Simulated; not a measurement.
# Co10Eu2, PBE: a self-consistent calculation at fixed positions

Program: an electronic-structure code (development build), plane waves with its own PAW datasets. The cell is a known structure type with other elements put in, at an estimated volume. It was generated, and needn't be a real material.

## Input

Lengths are in Å, energies in eV and positions fractional. Keys for the starting density, mixing and convergence are left out.

```yaml
crystal:
  lattice:
    - [2.55385112, 4.42339605, 3.9689916]
    - [-2.55385112, 4.42339605, 0.0]
    - [2.55385112, 4.42339605, -3.9689916]
  atoms:
    - { symbol: Co, position: [0.16665, 0.3334, 0.16665], spin: 3.0 }
    - { symbol: Co, position: [0.66665, 0.3334, 0.66665], spin: 3.0 }
    - { symbol: Co, position: [0.3333, 0.6667, 0.3333], spin: 3.0 }
    - { symbol: Co, position: [0.8333, 0.6667, 0.8333], spin: 3.0 }
    - { symbol: Eu, position: [0.0, 0.0, 0.0], spin: 7.0 }
    - { symbol: Eu, position: [0.5, 0.0, 0.5], spin: 7.0 }
    - { symbol: Co, position: [0.0, 0.5, 0.5], spin: 3.0 }
    - { symbol: Co, position: [0.5, 0.5, 0.0], spin: 3.0 }
    - { symbol: Co, position: [0.0, 0.0, 0.5], spin: 3.0 }
    - { symbol: Co, position: [0.5, 0.0, 0.0], spin: 3.0 }
    - { symbol: Co, position: [0.25, 0.5, 0.75], spin: 3.0 }
    - { symbol: Co, position: [0.75, 0.5, 0.25], spin: 3.0 }
kpoints:
  mp_grid: { grid: [3, 4, 3], shift: [0.5, 0.5, 0.5] }
magnetization:
  spin_polarized: true
scf:
  occupations: { method: fermi_dirac }
hamiltonian:
  pseudopotentials: { kind: paw }
  xc: pbe
basis:
  ecutwfc: 420
```

## Result

- Free energy: -68794.5158 eV per cell, -5732.8763 eV per atom (its zero depends on the PAW datasets)
- Energy extrapolated to zero smearing: -68794.1890 eV per cell
- Valence electrons: 204
- k-points at the start of the run: 12
- Spin: collinear

Electrons near each atom are the smooth valence density's integral over a sphere (radii in Å: Co 1.39, Eu 1.40). The spheres may overlap, only waves up to 11 Å⁻¹ are summed, and the values aren't ionic charges. The spin moments are the program's own, from other spheres that don't overlap.

| Atom | Electrons | Spin moment, μB |
|---|---|---|
| Co 1 | 16.75 | -1.72 |
| Co 2 | 16.75 | -1.72 |
| Co 3 | 16.75 | -1.72 |
| Co 4 | 16.75 | -1.72 |
| Eu 5 | 14.89 | 6.63 |
| Eu 6 | 14.89 | 6.63 |
| Co 7 | 16.76 | -1.67 |
| Co 8 | 16.76 | -1.67 |
| Co 9 | 16.76 | -1.67 |
| Co 10 | 16.76 | -1.67 |
| Co 11 | 16.76 | -1.67 |
| Co 12 | 16.76 | -1.67 |

Long-wave Fourier components of the smooth valence density, as its integral over the cell times exp(-iG·r), in electrons:

| h k l | d, Å | Re | Im |
|---|---|---|---|
| 0 1 0 | 4.423 | -33.2 | 0.01 |
| 1 0 1 | 4.423 | -33.2 | -0.01 |
| 1 1 1 | 4.423 | -33.2 | 0.00 |
| 1 0 -1 | 3.969 | -4.42 | 0.00 |
| 0 0 2 | 2.954 | 19.1 | -0.01 |
| 1 1 -1 | 2.954 | 19.1 | 0.01 |
| 1 -1 -1 | 2.954 | 19.1 | -0.01 |
| 2 0 0 | 2.954 | 19.1 | -0.01 |
| 0 1 2 | 2.954 | 19.1 | 0.00 |
| 2 1 0 | 2.954 | 19.1 | 0.00 |
| 1 -1 1 | 2.554 | 39.3 | 0.03 |
| 1 2 1 | 2.554 | 39.3 | -0.01 |
| 2 1 2 | 2.554 | 39.3 | 0.01 |
| 0 2 0 | 2.212 | 55.0 | 0.01 |

This state isn't known to be the ground state.
